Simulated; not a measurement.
# CrK3O8, r2SCAN: a self-consistent calculation at fixed positions

Program: an electronic-structure code (development build), plane waves with its own PAW datasets. The cell is a slab in vacuum. It was generated, and needn't be a real material.

## Input

Lengths are in Å, energies in eV and positions fractional. Keys for the starting density, mixing and convergence are left out.

```yaml
crystal:
  lattice:
    - [6.068799, 0.0, 0.0]
    - [-2.38031, 5.586666, 0.0]
    - [0.0, 0.0, 17.501288]
  atoms:
    - { symbol: Cr, position: [0.176862, 0.817236, 0.113726] }
    - { symbol: K, position: [0.893421, 0.121563, 0.261097] }
    - { symbol: K, position: [0.546483, 0.453632, 0.191284] }
    - { symbol: K, position: [0.80978, 0.174732, 0.048595] }
    - { symbol: O, position: [0.28443, 0.004776, 0.207279] }
    - { symbol: O, position: [0.200478, 0.536167, 0.108022] }
    - { symbol: O, position: [0.894401, 0.848613, 0.130336] }
    - { symbol: O, position: [0.359733, 0.935945, 0.023923] }
    - { symbol: O, position: [0.467909, 0.937634, 0.184454] }
    - { symbol: O, position: [0.085049, 0.527737, 0.174071] }
    - { symbol: O, position: [0.880832, 0.734341, 0.068102] }
    - { symbol: O, position: [0.307158, 0.096607, 0.049438] }
kpoints:
  mp_grid: { grid: [3, 3, 1], shift: [0.0, 0.5, 0.0] }
magnetization:
  spin_polarized: false
scf:
  occupations: { method: fermi_dirac }
  lower_state_search: "off"
hamiltonian:
  pseudopotentials: { kind: paw }
  xc: r2scan
basis:
  ecutwfc: 500
```

## Result

- Free energy: -12548.7084 eV per cell, -1045.7257 eV per atom (its zero depends on the PAW datasets)
- Energy extrapolated to zero smearing: -12548.6149 eV per cell
- Valence electrons: 89
- k-points at the start of the run: 5
- Spin: not polarised

Electrons near each atom are the smooth valence density's integral over a sphere (radii in Å: Cr 1.40, K 1.40, O 0.95). The spheres may overlap, only waves up to 11 Å⁻¹ are summed, and the values aren't ionic charges.

| Atom | Electrons |
|---|---|
| Cr 1 | 15.59 |
| K 2 | 7.81 |
| K 3 | 7.84 |
| K 4 | 7.84 |
| O 5 | 5.81 |
| O 6 | 5.94 |
| O 7 | 6.09 |
| O 8 | 6.16 |
| O 9 | 5.79 |
| O 10 | 5.90 |
| O 11 | 6.04 |
| O 12 | 6.13 |

Long-wave Fourier components of the smooth valence density, as its integral over the cell times exp(-iG·r), in electrons:

| h k l | d, Å | Re | Im |
|---|---|---|---|
| 0 0 1 | 17.501 | 54.0 | -58.4 |
| 0 0 2 | 8.751 | -2.95 | -55.4 |
| 0 0 3 | 5.834 | -19.2 | -19.7 |
| 0 1 0 | 5.587 | 18.7 | 10.8 |
| 1 0 0 | 5.583 | 9.43 | -14.6 |
| 0 1 1 | 5.322 | 18.5 | 2.10 |
| 0 1 -1 | 5.322 | 5.03 | 20.2 |
| 1 0 1 | 5.319 | -3.01 | -18.2 |
| 1 0 -1 | 5.319 | 14.9 | -5.56 |
| 1 -1 0 | 5.064 | -14.5 | -12.1 |
| 1 -1 1 | 4.865 | -17.1 | -5.27 |
| 1 -1 -1 | 4.865 | -6.13 | -19.7 |
| 0 1 2 | 4.709 | 21.3 | -1.24 |
| 0 1 -2 | 4.709 | -11.9 | 8.77 |

This state isn't known to be the ground state.
